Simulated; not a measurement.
# Tb2O4, PBEsol +U: a self-consistent calculation at fixed positions

Program: an electronic-structure code (development build), plane waves with its own PAW datasets. The cell is a known structure type with other elements put in, at an estimated volume. It was generated, and needn't be a real material.

## Input

Lengths are in Å, energies in eV and positions fractional. Keys for the starting density, mixing and convergence are left out.

```yaml
crystal:
  lattice:
    - [2.60427799, 2.60427799, 0.0]
    - [-2.60427799, 2.60427799, 0.0]
    - [0.0, 0.0, 5.20855598]
  atoms:
    - { symbol: Tb, position: [0.0, 0.0, 0.0], spin: 7.0 }
    - { symbol: Tb, position: [0.5, 0.5, 0.5], spin: -7.0 }
    - { symbol: O, position: [0.5, 0.0, 0.25] }
    - { symbol: O, position: [0.0, 0.5, 0.75] }
    - { symbol: O, position: [0.5, 0.0, 0.75] }
    - { symbol: O, position: [0.0, 0.5, 0.25] }
kpoints:
  mp_grid: { grid: [5, 5, 4], shift: [0.0, 0.0, 0.0] }
magnetization:
  spin_polarized: true
scf:
  occupations: { method: fermi_dirac, width: 0.0986 }
hamiltonian:
  pseudopotentials: { kind: paw }
  xc: pbesol
  hubbard:
    projectors: all-electron-ortho-atomic
    sites: [{ species: Tb, l: f, u_eff: 2.02 }]
basis:
  ecutwfc: 420
```

## Result

- Free energy: -21925.2151 eV per cell, -3654.2025 eV per atom (its zero depends on the PAW datasets)
- Energy extrapolated to zero smearing: -21925.2057 eV per cell
- Valence electrons: 62
- k-points at the start of the run: 18
- Spin: collinear
- Total spin moment of the cell: about 0.0 μB

Electrons near each atom are the smooth valence density's integral over a sphere (radii in Å: Tb 1.40, O 0.95). The spheres may overlap, only waves up to 11 Å⁻¹ are summed, and the values aren't ionic charges. The spin moments are the program's own, from other spheres that don't overlap.

| Atom | Electrons | Spin moment, μB |
|---|---|---|
| Tb 1 | 16.97 | 6.32 |
| Tb 2 | 16.97 | -6.32 |
| O 3 | 5.71 | 0.00 |
| O 4 | 5.71 | 0.00 |
| O 5 | 5.71 | 0.00 |
| O 6 | 5.71 | 0.00 |

Long-wave Fourier components of the smooth valence density, as its integral over the cell times exp(-iG·r), in electrons:

| h k l | d, Å | Re | Im |
|---|---|---|---|
| 0 1 1 | 3.007 | 22.9 | 0.00 |
| 0 1 -1 | 3.007 | 22.9 | 0.00 |
| 1 0 1 | 3.007 | 22.9 | 0.00 |
| 1 0 -1 | 3.007 | 22.9 | 0.00 |
| 0 0 2 | 2.604 | 3.87 | 0.00 |
| 1 1 0 | 2.604 | 3.87 | 0.00 |
| 1 -1 0 | 2.604 | 3.87 | 0.00 |
| 0 2 0 | 1.841 | 23.9 | 0.00 |
| 1 1 2 | 1.841 | 23.9 | 0.00 |
| 1 1 -2 | 1.841 | 23.9 | 0.00 |
| 1 -1 2 | 1.841 | 23.9 | 0.00 |
| 1 -1 -2 | 1.841 | 23.9 | 0.00 |
| 2 0 0 | 1.841 | 23.9 | 0.00 |
| 0 1 3 | 1.570 | 9.87 | 0.00 |

This state isn't known to be the ground state. An open f shell has many self-consistent states, and a run often ends in a higher one.
